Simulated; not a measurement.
# CsSbF6, PBE: a self-consistent calculation at fixed positions

Program: an electronic-structure code (development build), plane waves with its own PAW datasets. The cell is strained, with displaced atoms. It was generated, and needn't be a real material.

## Input

Lengths are in Å, energies in eV and positions fractional. Keys for the starting density, mixing and convergence are left out.

```yaml
crystal:
  lattice:
    - [3.975833, 2.324285, 2.683789]
    - [-4.124539, 2.378154, 2.852572]
    - [-0.027701, -4.560527, 2.650593]
  atoms:
    - { symbol: Cs, position: [0.515324, 0.517423, 0.50684] }
    - { symbol: Sb, position: [0.012226, 0.019565, 0.990721] }
    - { symbol: F, position: [0.175202, 0.285924, 0.912089] }
    - { symbol: F, position: [0.917575, 0.205921, 0.323775] }
    - { symbol: F, position: [0.294445, 0.901433, 0.200384] }
    - { symbol: F, position: [0.780832, 0.73447, 0.107882] }
    - { symbol: F, position: [0.076362, 0.801085, 0.724075] }
    - { symbol: F, position: [0.733312, 0.097105, 0.82764] }
kpoints:
  mp_grid: { grid: [4, 4, 4], shift: [0.5, 0.0, 0.0] }
magnetization:
  spin_polarized: false
scf:
  occupations: { method: fermi_dirac }
  lower_state_search: "off"
hamiltonian:
  pseudopotentials: { kind: paw }
  xc: pbe
basis:
  ecutwfc: 420
```

## Result

- Free energy: -17007.8098 eV per cell, -2125.9762 eV per atom (its zero depends on the PAW datasets)
- Energy extrapolated to zero smearing: -17007.8098 eV per cell
- Valence electrons: 66
- k-points at the start of the run: 32
- Spin: not polarised

Electrons near each atom are the smooth valence density's integral over a sphere (radii in Å: Cs 1.40, Sb 1.40, F 0.96). The spheres may overlap, only waves up to 11 Å⁻¹ are summed, and the values aren't ionic charges.

| Atom | Electrons |
|---|---|
| Cs 1 | 6.69 |
| Sb 2 | 14.67 |
| F 3 | 6.83 |
| F 4 | 6.66 |
| F 5 | 6.69 |
| F 6 | 6.67 |
| F 7 | 6.76 |
| F 8 | 6.84 |

Long-wave Fourier components of the smooth valence density, as its integral over the cell times exp(-iG·r), in electrons:

| h k l | d, Å | Re | Im |
|---|---|---|---|
| 0 1 0 | 5.475 | 18.2 | -0.61 |
| 1 0 0 | 5.245 | 19.0 | 0.79 |
| 0 0 1 | 5.191 | 17.4 | 0.27 |
| 1 -1 0 | 4.047 | 14.5 | 3.45 |
| 0 1 -1 | 4.024 | 13.7 | -0.98 |
| 1 0 -1 | 3.982 | 12.9 | -3.70 |
| 1 1 0 | 3.572 | 15.2 | -4.06 |
| 0 1 1 | 3.554 | 17.1 | -0.65 |
| 1 0 1 | 3.454 | 13.7 | 1.71 |
| 1 1 -1 | 3.221 | 11.5 | -2.40 |
| 1 -1 -1 | 3.219 | 10.8 | 0.70 |
| 1 -1 1 | 3.165 | 11.5 | 2.38 |
| 0 2 0 | 2.737 | -4.65 | -0.82 |
| 1 1 1 | 2.726 | -17.7 | 1.99 |

This state isn't known to be the ground state.
